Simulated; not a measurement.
# Cu2K2O4, ωPBEh: a self-consistent calculation at fixed positions

Program: an electronic-structure code (development build), plane waves with its own PAW datasets. The cell is strained, with displaced atoms. It was generated, and needn't be a real material.

## Input

Lengths are in Å, energies in eV and positions fractional. Keys for the starting density, mixing and convergence are left out.

```yaml
crystal:
  lattice:
    - [4.474572, 0.173609, 0.02074]
    - [2.005166, -5.515072, -0.09443]
    - [-0.025679, -0.097051, -5.404357]
  atoms:
    - { symbol: Cu, position: [0.972978, 0.013921, 0.728551] }
    - { symbol: Cu, position: [0.997049, 0.0006, 0.271305] }
    - { symbol: K, position: [0.25654, 0.35954, 0.777017] }
    - { symbol: K, position: [0.745196, 0.559369, 0.285236] }
    - { symbol: O, position: [0.106373, 0.788952, 0.95985] }
    - { symbol: O, position: [0.890295, 0.23146, 0.528329] }
    - { symbol: O, position: [0.940364, 0.190709, 0.015333] }
    - { symbol: O, position: [0.09398, 0.77885, 0.523646] }
kpoints:
  mp_grid: { grid: [3, 2, 2], shift: [0, 0, 0] }
magnetization:
  spin_polarized: false
scf:
  occupations: { method: fermi_dirac }
hamiltonian:
  pseudopotentials: { kind: paw }
  xc: wpbeh
basis:
  ecutwfc: 420
```

## Result

The hybrid ran on the mesh above. Its free energy and density were then corrected to a 4×3×4 mesh, by adding the change that a PBE run showed between the two meshes.

- Free energy: -18592.8111 eV per cell, -2324.1014 eV per atom (its zero depends on the PAW datasets)
- Valence electrons: 80
- k-points at the start of the run: 8
- Spin: not polarised

Electrons near each atom are the smooth valence density's integral over a sphere (radii in Å: Cu 1.40, K 1.40, O 0.95). The spheres may overlap, only waves up to 11 Å⁻¹ are summed, and the values aren't ionic charges.

| Atom | Electrons |
|---|---|
| Cu 1 | 21.05 |
| Cu 2 | 19.73 |
| K 3 | 7.98 |
| K 4 | 7.97 |
| O 5 | 5.60 |
| O 6 | 5.89 |
| O 7 | 5.74 |
| O 8 | 5.73 |

Long-wave Fourier components of the smooth valence density, as the integral over the cell of the density times exp(-iG·r), in electrons:

| h k l | d, Å | Re | Im |
|---|---|---|---|
| 0 1 0 | 5.586 | 27.9 | -4.35 |
| 0 0 1 | 5.402 | -5.00 | 2.78 |
| 1 0 0 | 4.264 | 49.5 | 2.16 |
| 1 1 0 | 4.035 | 40.2 | -0.77 |
| 0 1 1 | 3.955 | 4.66 | 1.00 |
| 0 1 -1 | 3.815 | -8.65 | -3.01 |
| 1 0 -1 | 3.381 | -13.1 | -5.48 |
| 1 0 1 | 3.314 | 5.87 | -2.62 |
| 1 1 1 | 3.243 | -14.7 | 0.13 |
| 1 1 -1 | 3.223 | 6.38 | 1.32 |
| 1 -1 0 | 2.979 | 28.0 | 2.45 |
| 0 2 0 | 2.793 | 14.8 | -1.50 |
| 1 2 0 | 2.753 | 26.7 | 4.34 |
| 0 0 2 | 2.701 | -19.0 | 1.93 |

This state isn't known to be the ground state.
